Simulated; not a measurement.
# Cu4La4Mg2, PBE: a self-consistent calculation at fixed positions

Program: an electronic-structure code (development build), plane waves with its own PAW datasets. The cell matches entry 7222590 of the Crystallography Open Database, at 0.978 times its volume per atom.

## Input

Lengths are in Å, energies in eV and positions fractional. Keys for the starting density, mixing and convergence are left out.

```yaml
crystal:
  lattice:
    - [7.862405, 0.0, 0.0]
    - [0.0, 7.862405, 0.0]
    - [0.0, 0.0, 3.933833]
  atoms:
    - { symbol: Cu, position: [0.3805, 0.8805, 0.0] }
    - { symbol: Cu, position: [0.1195, 0.3805, 0.0] }
    - { symbol: Cu, position: [0.6195, 0.1195, 0.0] }
    - { symbol: Cu, position: [0.8805, 0.6195, 0.0] }
    - { symbol: La, position: [0.17368, 0.67368, 0.5] }
    - { symbol: La, position: [0.32632, 0.17368, 0.5] }
    - { symbol: La, position: [0.82632, 0.32632, 0.5] }
    - { symbol: La, position: [0.67368, 0.82632, 0.5] }
    - { symbol: Mg, position: [0.0, 0.0, 0.0] }
    - { symbol: Mg, position: [0.5, 0.5, 0.0] }
kpoints:
  mp_grid: { grid: [3, 3, 5], shift: [0.5, 0.5, 0.5] }
magnetization:
  spin_polarized: false
scf:
  occupations: { method: fermi_dirac }
  lower_state_search: "off"
hamiltonian:
  pseudopotentials: { kind: paw }
  xc: pbe
basis:
  ecutwfc: 420
```

## Result

- Free energy: -55350.7671 eV per cell, -5535.0767 eV per atom (its zero depends on the PAW datasets)
- Energy extrapolated to zero smearing: -55350.5967 eV per cell
- Valence electrons: 140
- k-points at the start of the run: 9
- Spin: not polarised

Electrons near each atom are the smooth valence density's integral over a sphere (radii in Å: Cu 1.40, La 1.40, Mg 1.40). The spheres may overlap, only waves up to 11 Å⁻¹ are summed, and the values aren't ionic charges.

| Atom | Electrons |
|---|---|
| Cu 1 | 18.51 |
| Cu 2 | 18.51 |
| Cu 3 | 18.51 |
| Cu 4 | 18.51 |
| La 5 | 8.24 |
| La 6 | 8.24 |
| La 7 | 8.24 |
| La 8 | 8.24 |
| Mg 9 | 8.90 |
| Mg 10 | 8.90 |

Long-wave Fourier components of the smooth valence density, as its integral over the cell times exp(-iG·r), in electrons:

| h k l | d, Å | Re | Im |
|---|---|---|---|
| 1 1 0 | 5.560 | -26.4 | 0.00 |
| 1 -1 0 | 5.560 | -26.4 | 0.00 |
| 0 0 1 | 3.934 | 57.1 | 0.00 |
| 0 2 0 | 3.931 | 6.97 | 0.00 |
| 2 0 0 | 3.931 | 6.97 | 0.00 |
| 1 2 0 | 3.516 | 27.7 | 0.00 |
| 1 -2 0 | 3.516 | -27.7 | 0.00 |
| 2 1 0 | 3.516 | -27.7 | 0.00 |
| 2 -1 0 | 3.516 | 27.7 | 0.00 |
| 1 1 1 | 3.211 | -13.7 | 0.00 |
| 1 1 -1 | 3.211 | -13.7 | 0.00 |
| 1 -1 1 | 3.211 | -13.7 | 0.00 |
| 1 -1 -1 | 3.211 | -13.7 | 0.00 |
| 0 2 1 | 2.781 | 25.5 | 0.00 |

This state isn't known to be the ground state.
